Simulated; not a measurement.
# O4CaGeLi2, PBE: a self-consistent calculation at fixed positions

Program: an electronic-structure code (development build), plane waves with its own PAW datasets. The cell is strained, with displaced atoms. It was generated, and needn't be a real material.

## Input

Lengths are in Å, energies in eV and positions fractional. Keys for the starting density, mixing and convergence are left out.

```yaml
crystal:
  lattice:
    - [-2.586023, 2.542799, 3.233985]
    - [2.466614, -2.521975, 3.124669]
    - [2.559373, 2.495325, -3.217752]
  atoms:
    - { symbol: O, position: [0.353124, 0.389977, 0.436864] }
    - { symbol: O, position: [0.68285, 0.065158, 0.047381] }
    - { symbol: O, position: [0.980861, 0.963633, 0.62527] }
    - { symbol: O, position: [0.075761, 0.65106, 0.011071] }
    - { symbol: Ca, position: [0.509804, 0.4641, 0.004657] }
    - { symbol: Ge, position: [0.980023, 0.99703, 0.010032] }
    - { symbol: Li, position: [0.744142, 0.235186, 0.503735] }
    - { symbol: Li, position: [0.215787, 0.725371, 0.460437] }
kpoints:
  mp_grid: { grid: [5, 5, 5], shift: [0.5, 0.0, 0.0] }
magnetization:
  spin_polarized: false
scf:
  occupations: { method: fermi_dirac }
  lower_state_search: "off"
hamiltonian:
  pseudopotentials: { kind: paw }
  xc: pbe
basis:
  ecutwfc: 420
```

## Result

- Free energy: -8797.7088 eV per cell, -1099.7136 eV per atom (its zero depends on the PAW datasets)
- Energy extrapolated to zero smearing: -8797.7088 eV per cell
- Valence electrons: 54
- k-points at the start of the run: 63
- Spin: not polarised

Electrons near each atom are the smooth valence density's integral over a sphere (radii in Å: O 0.95, Ca 1.40, Ge 1.40, Li 1.40). The spheres may overlap, only waves up to 11 Å⁻¹ are summed, and the values aren't ionic charges.

| Atom | Electrons |
|---|---|
| O 1 | 5.76 |
| O 2 | 5.96 |
| O 3 | 5.78 |
| O 4 | 5.80 |
| Ca 5 | 8.67 |
| Ge 6 | 15.50 |
| Li 7 | 3.99 |
| Li 8 | 4.54 |

Long-wave Fourier components of the smooth valence density, as the integral over the cell of the density times exp(-iG·r), in electrons:

| h k l | d, Å | Re | Im |
|---|---|---|---|
| 1 0 -1 | 4.014 | 6.60 | 2.61 |
| 1 0 0 | 3.960 | 8.80 | 0.59 |
| 0 1 -1 | 3.936 | 7.78 | -0.32 |
| 0 1 0 | 3.871 | 6.70 | -1.31 |
| 1 -1 0 | 3.576 | 14.1 | 0.98 |
| 0 0 1 | 3.539 | 14.2 | -1.51 |
| 1 1 -1 | 3.178 | 5.39 | 2.99 |
| 1 -1 1 | 2.519 | 5.08 | 1.90 |
| 1 -1 -1 | 2.512 | 2.43 | -2.37 |
| 2 0 -1 | 2.413 | 14.3 | -11.0 |
| 1 1 -2 | 2.390 | 13.8 | 16.5 |
| 0 2 -1 | 2.340 | 14.5 | -8.79 |
| 1 1 0 | 2.339 | 18.5 | 15.1 |
| 2 -1 -1 | 2.152 | 0.30 | -0.27 |

This state isn't known to be the ground state.
